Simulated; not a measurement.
# CdGa2Se4, a composed functional: a self-consistent calculation at fixed positions

Program: an electronic-structure code (development build), plane waves with its own PAW datasets. The cell is a known structure type with other elements put in, then strained and with its atoms displaced. It was generated, and needn't be a real material.

## Input

Lengths are in Å, energies in eV and positions fractional. Keys for the starting density, mixing and convergence are left out.

```yaml
crystal:
  lattice:
    - [-0.047052, 5.864277, -0.01462]
    - [5.851089, -0.047052, -0.024575]
    - [2.925835, 2.922781, -5.704778]
  atoms:
    - { symbol: Cd, position: [0.005574, 0.015424, 0.98494] }
    - { symbol: Ga, position: [0.765341, 0.247333, 0.498537] }
    - { symbol: Ga, position: [0.53282, 0.550404, 0.96964] }
    - { symbol: Se, position: [0.386092, 0.400777, 0.716781] }
    - { symbol: Se, position: [0.582651, 0.15392, 0.290456] }
    - { symbol: Se, position: [0.862842, 0.872992, 0.744425] }
    - { symbol: Se, position: [0.159571, 0.590631, 0.258007] }
kpoints:
  mp_grid: { grid: [4, 4, 3], shift: [0.5, 0.5, 0.5] }
magnetization:
  spin_polarized: false
scf:
  occupations: { method: fermi_dirac }
  lower_state_search: "off"
hamiltonian:
  pseudopotentials: { kind: paw }
  xc: { exchange: rpbe, correlation: pbe }
basis:
  ecutwfc: 420
```

## Result

- Free energy: -37743.8410 eV per cell, -5391.9773 eV per atom (its zero depends on the PAW datasets)
- Energy extrapolated to zero smearing: -37743.8410 eV per cell
- Valence electrons: 110
- k-points at the start of the run: 24
- Spin: not polarised

Electrons near each atom are the smooth valence density's integral over a sphere (radii in Å: Cd 1.40, Ga 1.40, Se 1.40). The spheres may overlap, only waves up to 11 Å⁻¹ are summed, and the values aren't ionic charges.

| Atom | Electrons |
|---|---|
| Cd 1 | 18.69 |
| Ga 2 | 12.10 |
| Ga 3 | 12.20 |
| Se 4 | 15.00 |
| Se 5 | 15.00 |
| Se 6 | 15.27 |
| Se 7 | 15.05 |

Long-wave Fourier components of the smooth valence density, as its integral over the cell times exp(-iG·r), in electrons:

| h k l | d, Å | Re | Im |
|---|---|---|---|
| 0 0 1 | 5.685 | 9.52 | 3.77 |
| 1 0 1 | 5.222 | 2.93 | -6.55 |
| 0 1 1 | 5.220 | 0.83 | 19.0 |
| 1 0 0 | 5.201 | 1.22 | 9.30 |
| 0 1 0 | 5.184 | 1.24 | -11.4 |
| 1 -1 0 | 4.175 | 18.2 | 5.14 |
| 1 1 1 | 4.109 | 15.1 | -7.38 |
| 1 -1 -1 | 3.369 | 35.5 | -45.5 |
| 1 -1 1 | 3.361 | 31.5 | 48.7 |
| 1 1 2 | 3.345 | 31.3 | -46.3 |
| 1 1 0 | 3.315 | 32.5 | 38.7 |
| 0 1 2 | 3.193 | 11.2 | -3.11 |
| 1 0 2 | 3.190 | 4.19 | 11.2 |
| 1 0 -1 | 3.176 | 13.4 | -9.44 |

This state isn't known to be the ground state.
